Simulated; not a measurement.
# As4Pa2, revPBE: a self-consistent calculation at fixed positions

Program: an electronic-structure code (development build), plane waves with its own PAW datasets. The cell is strained, with displaced atoms. It was generated, and needn't be a real material.

## Input

Lengths are in Å, energies in eV and positions fractional. Keys for the starting density, mixing and convergence are left out.

```yaml
crystal:
  lattice:
    - [3.91814, 0.074925, -0.02195]
    - [0.074925, 4.184001, -0.043325]
    - [-0.044957, -0.088736, 8.313529]
  atoms:
    - { symbol: As, position: [0.99793, 0.512192, 0.320731] }
    - { symbol: As, position: [0.520154, 0.958401, 0.67062] }
    - { symbol: As, position: [0.980137, 0.979218, 0.998169] }
    - { symbol: As, position: [0.517892, 0.502054, 0.987926] }
    - { symbol: Pa, position: [9.9e-05, 0.485583, 0.741847] }
    - { symbol: Pa, position: [0.519061, 0.01224, 0.263004] }
kpoints:
  mp_grid: { grid: [5, 4, 2], shift: [0.5, 0.0, 0.0] }
magnetization:
  spin_polarized: false
scf:
  occupations: { method: cold, width: 0.0831 }
  lower_state_search: "off"
hamiltonian:
  pseudopotentials: { kind: paw }
  xc: revpbe
basis:
  ecutwfc: 420
```

## Result

- Free energy: -46767.8307 eV per cell, -7794.6384 eV per atom (its zero depends on the PAW datasets)
- Energy extrapolated to zero smearing: -46767.8313 eV per cell
- Valence electrons: 86
- k-points at the start of the run: 22
- Spin: not polarised

Electrons near each atom are the smooth valence density's integral over a sphere (radii in Å: As 1.40, Pa 1.40). The spheres may overlap, only waves up to 11 Å⁻¹ are summed, and the values aren't ionic charges.

| Atom | Electrons |
|---|---|
| As 1 | 14.21 |
| As 2 | 14.21 |
| As 3 | 14.16 |
| As 4 | 14.18 |
| Pa 5 | 9.75 |
| Pa 6 | 9.70 |

Long-wave Fourier components of the smooth valence density, as its integral over the cell times exp(-iG·r), in electrons:

| h k l | d, Å | Re | Im |
|---|---|---|---|
| 0 0 1 | 8.312 | 13.9 | 0.91 |
| 0 1 0 | 4.181 | -0.49 | 4.53 |
| 0 0 2 | 4.156 | -4.99 | 1.78 |
| 1 0 0 | 3.916 | 0.15 | 5.23 |
| 0 1 -1 | 3.767 | 1.12 | -6.45 |
| 0 1 1 | 3.704 | -2.42 | 6.31 |
| 1 0 -1 | 3.557 | 1.19 | 10.2 |
| 1 0 1 | 3.528 | 0.21 | -6.67 |
| 0 1 -2 | 2.979 | -0.45 | 16.5 |
| 0 1 2 | 2.917 | 2.63 | -15.8 |
| 1 1 0 | 2.912 | -8.98 | 1.03 |
| 1 0 -2 | 2.865 | -1.56 | -12.5 |
| 1 0 2 | 2.835 | -0.19 | 14.4 |
| 1 -1 0 | 2.807 | -7.30 | 2.30 |

This state isn't known to be the ground state.
